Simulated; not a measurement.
# PtCoTe6, PBEsol: a self-consistent calculation at fixed positions

Program: an electronic-structure code (development build), plane waves with its own PAW datasets. The cell is a known structure type with other elements put in, at an estimated volume. It was generated, and needn't be a real material.

## Input

Lengths are in Å, energies in eV and positions fractional. Keys for the starting density, mixing and convergence are left out.

```yaml
crystal:
  lattice:
    - [6.853035, 0.0, 0.0]
    - [-3.426518, 5.934907, 0.0]
    - [0.0, -3.9566, 6.309357]
  atoms:
    - { symbol: Pt, position: [0.0, 0.0, 0.0] }
    - { symbol: Co, position: [0.5, 0.0, 0.5] }
    - { symbol: Te, position: [0.236, 0.876, 0.751] }
    - { symbol: Te, position: [0.875, 0.111, 0.751] }
    - { symbol: Te, position: [0.64, 0.515, 0.751] }
    - { symbol: Te, position: [0.764, 0.124, 0.249] }
    - { symbol: Te, position: [0.125, 0.889, 0.249] }
    - { symbol: Te, position: [0.36, 0.485, 0.249] }
kpoints:
  mp_grid: { grid: [3, 4, 3], shift: [0.0, 0.0, 0.5] }
magnetization:
  spin_polarized: false
scf:
  occupations: { method: fermi_dirac }
  lower_state_search: "off"
hamiltonian:
  pseudopotentials: { kind: paw }
  xc: pbesol
basis:
  ecutwfc: 420
```

## Result

- Free energy: -58883.0538 eV per cell, -7360.3817 eV per atom (its zero depends on the PAW datasets)
- Energy extrapolated to zero smearing: -58882.8911 eV per cell
- Valence electrons: 131
- k-points at the start of the run: 19
- Spin: not polarised

Electrons near each atom are the smooth valence density's integral over a sphere (radii in Å: Pt 1.40, Co 1.39, Te 1.40). The spheres may overlap, only waves up to 11 Å⁻¹ are summed, and the values aren't ionic charges.

| Atom | Electrons |
|---|---|
| Pt 1 | 17.33 |
| Co 2 | 16.42 |
| Te 3 | 13.97 |
| Te 4 | 13.98 |
| Te 5 | 13.97 |
| Te 6 | 13.97 |
| Te 7 | 13.98 |
| Te 8 | 13.97 |

Long-wave Fourier components of the smooth valence density, as its integral over the cell times exp(-iG·r), in electrons:

| h k l | d, Å | Re | Im |
|---|---|---|---|
| 0 0 1 | 6.309 | 0.64 | 0.00 |
| 1 0 0 | 5.663 | 4.16 | 0.00 |
| 1 -1 0 | 5.663 | 4.16 | 0.00 |
| 0 1 -1 | 5.663 | 4.16 | 0.00 |
| 1 -1 1 | 5.028 | 42.1 | 0.00 |
| 0 1 0 | 5.028 | 42.1 | 0.00 |
| 1 0 -1 | 5.028 | 42.1 | 0.00 |
| 0 1 -2 | 3.700 | 16.0 | 0.00 |
| 1 0 1 | 3.700 | 16.0 | 0.00 |
| 1 -1 -1 | 3.700 | 16.0 | 0.00 |
| 2 -1 0 | 3.426 | -2.98 | 0.00 |
| 1 -2 1 | 3.426 | -2.98 | 0.00 |
| 1 1 -1 | 3.426 | -2.98 | 0.00 |
| 1 -1 2 | 3.192 | -4.50 | 0.00 |

This state isn't known to be the ground state.
